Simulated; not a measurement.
# Y2P2O8, r2SCAN: a self-consistent calculation at fixed positions

Program: an electronic-structure code (development build), plane waves with its own PAW datasets. The cell is a known structure type with other elements put in, at an estimated volume. It was generated, and needn't be a real material.

## Input

Lengths are in Å, energies in eV and positions fractional. Keys for the starting density, mixing and convergence are left out.

```yaml
crystal:
  lattice:
    - [-3.370713, 3.370713, 2.969243]
    - [3.370713, -3.370713, 2.969243]
    - [3.370713, 3.370713, -2.969243]
  atoms:
    - { symbol: "Y", position: [0.875, 0.125, 0.75] }
    - { symbol: "Y", position: [0.125, 0.875, 0.25] }
    - { symbol: P, position: [0.625, 0.375, 0.25] }
    - { symbol: P, position: [0.375, 0.625, 0.75] }
    - { symbol: O, position: [0.6376, 0.2071, 0.4305] }
    - { symbol: O, position: [0.2071, 0.2766, 0.5695] }
    - { symbol: O, position: [0.2766, 0.2071, 0.0695] }
    - { symbol: O, position: [0.2071, 0.6376, 0.9305] }
    - { symbol: O, position: [0.3624, 0.7929, 0.5695] }
    - { symbol: O, position: [0.7929, 0.3624, 0.0695] }
    - { symbol: O, position: [0.7234, 0.7929, 0.9305] }
    - { symbol: O, position: [0.7929, 0.7234, 0.4305] }
kpoints:
  mp_grid: { grid: [4, 4, 4], shift: [0.0, 0.0, 0.0] }
magnetization:
  spin_polarized: false
scf:
  occupations: { method: fermi_dirac, width: 0.0494 }
  lower_state_search: "off"
hamiltonian:
  pseudopotentials: { kind: paw }
  xc: r2scan
basis:
  ecutwfc: 500
```

## Result

- Free energy: -13804.5085 eV per cell, -1150.3757 eV per atom (its zero depends on the PAW datasets)
- Energy extrapolated to zero smearing: -13804.5085 eV per cell
- Valence electrons: 80
- k-points at the start of the run: 13
- Spin: not polarised

Electrons near each atom are the smooth valence density's integral over a sphere (radii in Å: Y 1.40, P 1.39, O 0.95). The spheres may overlap, only waves up to 11 Å⁻¹ are summed, and the values aren't ionic charges.

| Atom | Electrons |
|---|---|
| Y 1 | 9.13 |
| Y 2 | 9.13 |
| P 3 | 9.09 |
| P 4 | 9.09 |
| O 5 | 5.96 |
| O 6 | 5.96 |
| O 7 | 5.96 |
| O 8 | 5.96 |
| O 9 | 5.96 |
| O 10 | 5.96 |
| O 11 | 5.96 |
| O 12 | 5.96 |

Long-wave Fourier components of the smooth valence density, as its integral over the cell times exp(-iG·r), in electrons:

| h k l | d, Å | Re | Im |
|---|---|---|---|
| 1 0 0 | 4.456 | 3.51 | 0.00 |
| 0 1 0 | 4.456 | 3.51 | 0.00 |
| 0 1 -1 | 4.456 | -3.51 | 0.00 |
| 1 0 -1 | 4.456 | 3.51 | 0.00 |
| 1 -1 1 | 3.371 | -22.4 | 0.00 |
| 1 -1 -1 | 3.371 | 22.4 | 0.00 |
| 0 1 -2 | 2.688 | 4.75 | 0.00 |
| 1 0 1 | 2.688 | 4.75 | 0.00 |
| 1 0 -2 | 2.688 | 4.75 | 0.00 |
| 2 -1 0 | 2.688 | 4.75 | 0.00 |
| 0 1 1 | 2.688 | -4.75 | 0.00 |
| 1 -2 0 | 2.688 | 4.75 | 0.00 |
| 1 -2 1 | 2.688 | 4.75 | 0.00 |
| 2 -1 -1 | 2.688 | -4.75 | 0.00 |

This state isn't known to be the ground state.
